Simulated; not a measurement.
# Ag2Sc2O4, a composed functional: a self-consistent calculation at fixed positions

Program: an electronic-structure code (development build), plane waves with its own PAW datasets. The cell matches entry 1509495 of the Crystallography Open Database, at 0.981 times its volume per atom.

## Input

Lengths are in Å, energies in eV and positions fractional. Keys for the starting density, mixing and convergence are left out.

```yaml
crystal:
  lattice:
    - [1.604821, 2.77963, 0.0]
    - [-1.604821, 2.77963, 0.0]
    - [0.0, 0.0, 12.296806]
  atoms:
    - { symbol: Ag, position: [0.3333, 0.3334, 0.25] }
    - { symbol: Ag, position: [0.6666, 0.6667, 0.75] }
    - { symbol: Sc, position: [0.0, 0.0, 0.0] }
    - { symbol: Sc, position: [0.0, 0.0, 0.5] }
    - { symbol: O, position: [0.3333, 0.3334, 0.0818] }
    - { symbol: O, position: [0.6666, 0.6667, 0.5818] }
    - { symbol: O, position: [0.3333, 0.3334, 0.4182] }
    - { symbol: O, position: [0.6667, 0.6667, 0.9182] }
kpoints:
  mp_grid: { grid: [4, 4, 1], shift: [0, 0, 0] }
magnetization:
  spin_polarized: false
scf:
  occupations: { method: cold, width: 0.104 }
hamiltonian:
  pseudopotentials: { kind: paw }
  xc:
    exchange: pbe
    correlation: pbe
    exx: [{ coeff: 0.168, omega: 0.881 }, { coeff: 0.087 }]
basis:
  ecutwfc: 420
```

## Result

The hybrid ran on the mesh above. Its free energy and density were then corrected to a 6×6×2 mesh, by adding the change that a PBE run showed between the two meshes.

- Free energy: -21734.5579 eV per cell, -2716.8197 eV per atom (its zero depends on the PAW datasets)
- Valence electrons: 84
- k-points at the start of the run: 10
- Spin: not polarised

Electrons near each atom are the smooth valence density's integral over a sphere (radii in Å: Ag 1.40, Sc 1.40, O 0.95). The spheres may overlap, only waves up to 11 Å⁻¹ are summed, and the values aren't ionic charges.

| Atom | Electrons |
|---|---|
| Ag 1 | 18.12 |
| Ag 2 | 18.12 |
| Sc 3 | 10.05 |
| Sc 4 | 10.05 |
| O 5 | 5.76 |
| O 6 | 5.76 |
| O 7 | 5.76 |
| O 8 | 5.76 |

Long-wave Fourier components of the smooth valence density, as the integral over the cell of the density times exp(-iG·r), in electrons:

| h k l | d, Å | Re | Im |
|---|---|---|---|
| 0 0 2 | 6.148 | -3.76 | 0.00 |
| 0 0 4 | 3.074 | 30.2 | 0.00 |
| 1 0 0 | 2.780 | -8.81 | -0.01 |
| 0 1 0 | 2.780 | -8.81 | 0.01 |
| 1 1 0 | 2.780 | -8.79 | 0.00 |
| 0 1 1 | 2.711 | -27.3 | 0.01 |
| 0 1 -1 | 2.711 | 27.3 | -0.01 |
| 1 0 1 | 2.711 | -27.3 | -0.01 |
| 1 0 -1 | 2.711 | 27.3 | 0.01 |
| 1 1 1 | 2.711 | 27.3 | 0.00 |
| 1 1 -1 | 2.711 | -27.4 | 0.00 |
| 1 0 2 | 2.533 | 17.6 | 0.00 |
| 1 0 -2 | 2.533 | 17.6 | 0.00 |
| 0 1 2 | 2.533 | 17.6 | 0.00 |

This state isn't known to be the ground state.
